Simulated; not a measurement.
# Ni2Pb5Cl2Ho3, r2SCAN: a self-consistent calculation at fixed positions

Program: an electronic-structure code (development build), plane waves with its own PAW datasets. The cell is a known structure type with other elements put in, at an estimated volume. It was generated, and needn't be a real material.

## Input

Lengths are in Å, energies in eV and positions fractional. Keys for the starting density, mixing and convergence are left out.

```yaml
crystal:
  lattice:
    - [0.0, 4.34557188, 0.0]
    - [4.34557188, 0.0, 0.0]
    - [2.17278594, 2.17278594, -13.74639687]
  atoms:
    - { symbol: Ni, position: [0.92295, 0.92295, 0.1541] }
    - { symbol: Ni, position: [0.07705, 0.07705, 0.8459] }
    - { symbol: Pb, position: [0.0, 0.0, 0.0] }
    - { symbol: Pb, position: [0.41182, 0.91182, 0.17636] }
    - { symbol: Pb, position: [0.91182, 0.41182, 0.17636] }
    - { symbol: Pb, position: [0.58818, 0.08818, 0.82364] }
    - { symbol: Pb, position: [0.08818, 0.58818, 0.82364] }
    - { symbol: Cl, position: [0.79525, 0.79525, 0.4095] }
    - { symbol: Cl, position: [0.20475, 0.20475, 0.5905] }
    - { symbol: Ho, position: [0.5, 0.5, 0.0] }
    - { symbol: Ho, position: [0.34453, 0.34453, 0.31094] }
    - { symbol: Ho, position: [0.65547, 0.65547, 0.68906] }
kpoints:
  mp_grid: { grid: [4, 4, 2], shift: [0.0, 0.0, 0.0] }
magnetization:
  spin_polarized: false
scf:
  occupations: { method: fermi_dirac }
hamiltonian:
  pseudopotentials: { kind: paw }
  xc: r2scan
basis:
  ecutwfc: 500
```

## Result

- Free energy: -107440.3152 eV per cell, -8953.3596 eV per atom (its zero depends on the PAW datasets)
- Energy extrapolated to zero smearing: -107439.7498 eV per cell
- Valence electrons: 183
- k-points at the start of the run: 20 (the crystal's symmetry wasn't imposed)
- Spin: not polarised

Electrons near each atom are the smooth valence density's integral over a sphere (radii in Å: Ni 1.38, Pb 1.40, Cl 1.28, Ho 1.40). The spheres may overlap, only waves up to 11 Å⁻¹ are summed, and the values aren't ionic charges.

| Atom | Electrons |
|---|---|
| Ni 1 | 19.57 |
| Ni 2 | 19.57 |
| Pb 3 | 12.87 |
| Pb 4 | 12.79 |
| Pb 5 | 12.79 |
| Pb 6 | 12.79 |
| Pb 7 | 12.79 |
| Cl 8 | 6.16 |
| Cl 9 | 6.16 |
| Ho 10 | 19.18 |
| Ho 11 | 19.04 |
| Ho 12 | 19.04 |

Long-wave Fourier components of the smooth valence density, as its integral over the cell times exp(-iG·r), in electrons:

| h k l | d, Å | Re | Im |
|---|---|---|---|
| 0 0 1 | 13.746 | 51.5 | 0.00 |
| 0 0 2 | 6.873 | -32.4 | 0.00 |
| 0 0 3 | 4.582 | -12.6 | 0.00 |
| 0 1 0 | 4.292 | 5.66 | 0.01 |
| 0 1 1 | 4.292 | 5.66 | 0.01 |
| 1 0 0 | 4.292 | 5.66 | 0.00 |
| 1 0 1 | 4.292 | 5.66 | 0.00 |
| 0 1 2 | 3.926 | 20.8 | -0.02 |
| 0 1 -1 | 3.926 | 20.8 | -0.02 |
| 1 0 2 | 3.926 | 20.8 | 0.00 |
| 1 0 -1 | 3.926 | 20.8 | 0.00 |
| 0 0 4 | 3.437 | -11.4 | 0.00 |
| 0 1 3 | 3.409 | -24.5 | 0.01 |
| 0 1 -2 | 3.409 | -24.5 | 0.01 |

This state isn't known to be the ground state.
